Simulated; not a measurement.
# Y2Ge2K2S8, a composed functional: a self-consistent calculation at fixed positions

Program: an electronic-structure code (development build), plane waves with its own PAW datasets. The cell is a slab in vacuum. It was generated, and needn't be a real material.

## Input

Lengths are in Å, energies in eV and positions fractional. Keys for the starting density, mixing and convergence are left out.

```yaml
crystal:
  lattice:
    - [6.313944, 0.0, 0.0]
    - [-0.105499, 6.820036, 0.0]
    - [0.0, 0.0, 24.25685322]
  atoms:
    - { symbol: "Y", position: [0.922393, 0.507306, 0.58866043] }
    - { symbol: "Y", position: [0.511566, 0.007587, 0.54816023] }
    - { symbol: Ge, position: [0.45819, 0.528657, 0.63376618] }
    - { symbol: Ge, position: [0.01637, 0.041161, 0.50944551] }
    - { symbol: K, position: [0.131344, 0.495968, 0.42082462] }
    - { symbol: K, position: [0.668537, 0.998817, 0.38583821] }
    - { symbol: S, position: [0.571485, 0.508332, 0.35041643] }
    - { symbol: S, position: [0.276094, 0.044632, 0.46068645] }
    - { symbol: S, position: [0.684256, 0.769497, 0.64958357] }
    - { symbol: S, position: [0.765438, 0.266926, 0.4948959] }
    - { symbol: S, position: [0.623184, 0.266258, 0.64041485] }
    - { symbol: S, position: [0.827681, 0.720247, 0.51001703] }
    - { symbol: S, position: [0.323786, 0.61427, 0.54902933] }
    - { symbol: S, position: [0.145031, 0.099723, 0.59451582] }
kpoints:
  mp_grid: { grid: [3, 3, 1], shift: [0.0, 0.5, 0.0] }
magnetization:
  spin_polarized: false
scf:
  occupations: { method: gaussian, width: 0.0121 }
  lower_state_search: "off"
hamiltonian:
  pseudopotentials: { kind: paw }
  xc: { exchange: { rpw86: 0.65, pbe: 0.35 }, correlation: pbesol }
efield:
  axis: 3
  dipole_correction: true
  amplitude: 0.216
basis:
  ecutwfc: 420
```

## Result

- Free energy: -26834.3902 eV per cell, -1916.7422 eV per atom (its zero depends on the PAW datasets)
- Energy extrapolated to zero smearing: -26834.3888 eV per cell
- Valence electrons: 116
- k-points at the start of the run: 5
- Spin: not polarised

Electrons near each atom are the smooth valence density's integral over a sphere (radii in Å: Y 1.40, Ge 1.40, K 1.40, S 1.32). The spheres may overlap, only waves up to 11 Å⁻¹ are summed, and the values aren't ionic charges.

| Atom | Electrons |
|---|---|
| Y 1 | 8.87 |
| Y 2 | 8.84 |
| Ge 3 | 13.31 |
| Ge 4 | 13.47 |
| K 5 | 7.81 |
| K 6 | 7.80 |
| S 7 | 4.99 |
| S 8 | 5.60 |
| S 9 | 5.33 |
| S 10 | 5.38 |
| S 11 | 5.45 |
| S 12 | 5.38 |
| S 13 | 5.34 |
| S 14 | 5.36 |

Long-wave Fourier components of the smooth valence density, as the integral over the cell of the density times exp(-iG·r), in electrons:

| h k l | d, Å | Re | Im |
|---|---|---|---|
| 0 0 1 | 24.257 | -96.0 | 18.4 |
| 0 0 2 | 12.128 | 49.3 | -26.4 |
| 0 0 3 | 8.086 | -5.13 | 21.2 |
| 0 1 0 | 6.820 | -1.85 | -1.92 |
| 0 1 1 | 6.566 | -5.52 | -4.77 |
| 0 1 -1 | 6.566 | -1.98 | 10.1 |
| 1 0 0 | 6.313 | -6.88 | 7.67 |
| 1 0 1 | 6.110 | -0.97 | -9.91 |
| 1 0 -1 | 6.110 | 0.17 | 1.97 |
| 0 0 4 | 6.064 | -14.6 | -9.28 |
| 0 1 2 | 5.945 | 18.5 | 6.29 |
| 0 1 -2 | 5.945 | 13.7 | -14.2 |
| 1 0 2 | 5.600 | 16.6 | 4.21 |
| 1 0 -2 | 5.600 | 15.2 | -11.3 |

This state isn't known to be the ground state.
